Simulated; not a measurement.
# Y4RuCl2, PBE: a self-consistent calculation at fixed positions

Program: an electronic-structure code (development build), plane waves with its own PAW datasets. The system is an isolated atom, molecule or cluster in a periodic box.

## Input

Lengths are in Å, energies in eV and positions fractional. Keys for the starting density, mixing and convergence are left out.

```yaml
crystal:
  lattice:
    - [22.894888, 0.0, 0.0]
    - [0.0, 22.894888, 0.0]
    - [0.0, 0.0, 22.894888]
  atoms:
    - { symbol: "Y", position: [0.5, 0.5, 0.5] }
    - { symbol: "Y", position: [0.5, 0.5, 0.350958504] }
    - { symbol: "Y", position: [0.5, 0.5, 0.649041496] }
    - { symbol: "Y", position: [0.5, 0.5, 0.201917007] }
    - { symbol: Ru, position: [0.432554785, 0.383181344, 0.425479252], spin: 2 }
    - { symbol: Cl, position: [0.499986511, 0.344234004, 0.5] }
    - { symbol: Cl, position: [0.365096081, 0.422128684, 0.5] }
kpoints:
  mp_grid: { grid: [1, 1, 1], shift: [0.0, 0.0, 0.0] }
magnetization:
  spin_polarized: true
scf:
  occupations: { method: fermi_dirac }
hamiltonian:
  pseudopotentials: { kind: paw }
  xc: pbe
basis:
  ecutwfc: 420
```

## Result

- Free energy: -23419.8925 eV per cell, -3345.6989 eV per atom (its zero depends on the PAW datasets)
- Energy extrapolated to zero smearing: -23419.6835 eV per cell
- Valence electrons: 74
- k-points at the start of the run: 1
- Spin: collinear
- Total spin moment of the cell: about 2.4 μB

Electrons near each atom are the smooth valence density's integral over a sphere (radii in Å: Y 1.40, Ru 1.40, Cl 1.28). The spheres may overlap, only waves up to 11 Å⁻¹ are summed, and the values aren't ionic charges. The spin moments are the program's own, from other spheres that don't overlap.

| Atom | Electrons | Spin moment, μB |
|---|---|---|
| Y 1 | 8.69 | -0.51 |
| Y 2 | 8.72 | 0.27 |
| Y 3 | 8.71 | -0.66 |
| Y 4 | 8.72 | 0.70 |
| Ru 5 | 14.61 | 2.00 |
| Cl 6 | 6.14 | 0.09 |
| Cl 7 | 6.14 | 0.09 |

Long-wave Fourier components of the smooth valence density, as its integral over the cell times exp(-iG·r), in electrons:

| h k l | d, Å | Re | Im |
|---|---|---|---|
| 0 0 1 | 22.895 | -48.6 | -17.4 |
| 0 1 0 | 22.895 | -64.8 | -19.9 |
| 1 0 0 | 22.895 | -69.1 | -11.8 |
| 0 1 1 | 16.189 | 35.7 | 33.9 |
| 0 1 -1 | 16.189 | 45.2 | 3.16 |
| 1 0 1 | 16.189 | 41.4 | 27.6 |
| 1 0 -1 | 16.189 | 47.2 | -5.54 |
| 1 1 0 | 16.189 | 53.9 | 27.0 |
| 1 -1 0 | 16.189 | 67.5 | -8.14 |
| 1 1 1 | 13.218 | -24.1 | -38.1 |
| 1 1 -1 | 13.218 | -37.0 | -12.5 |
| 1 -1 1 | 13.218 | -45.2 | -9.07 |
| 1 -1 -1 | 13.218 | -41.0 | 24.2 |
| 0 0 2 | 11.447 | 18.7 | 6.68 |

A later search on this cell and these settings reached a state 4.9 meV per atom lower, so the state above isn't the ground state.
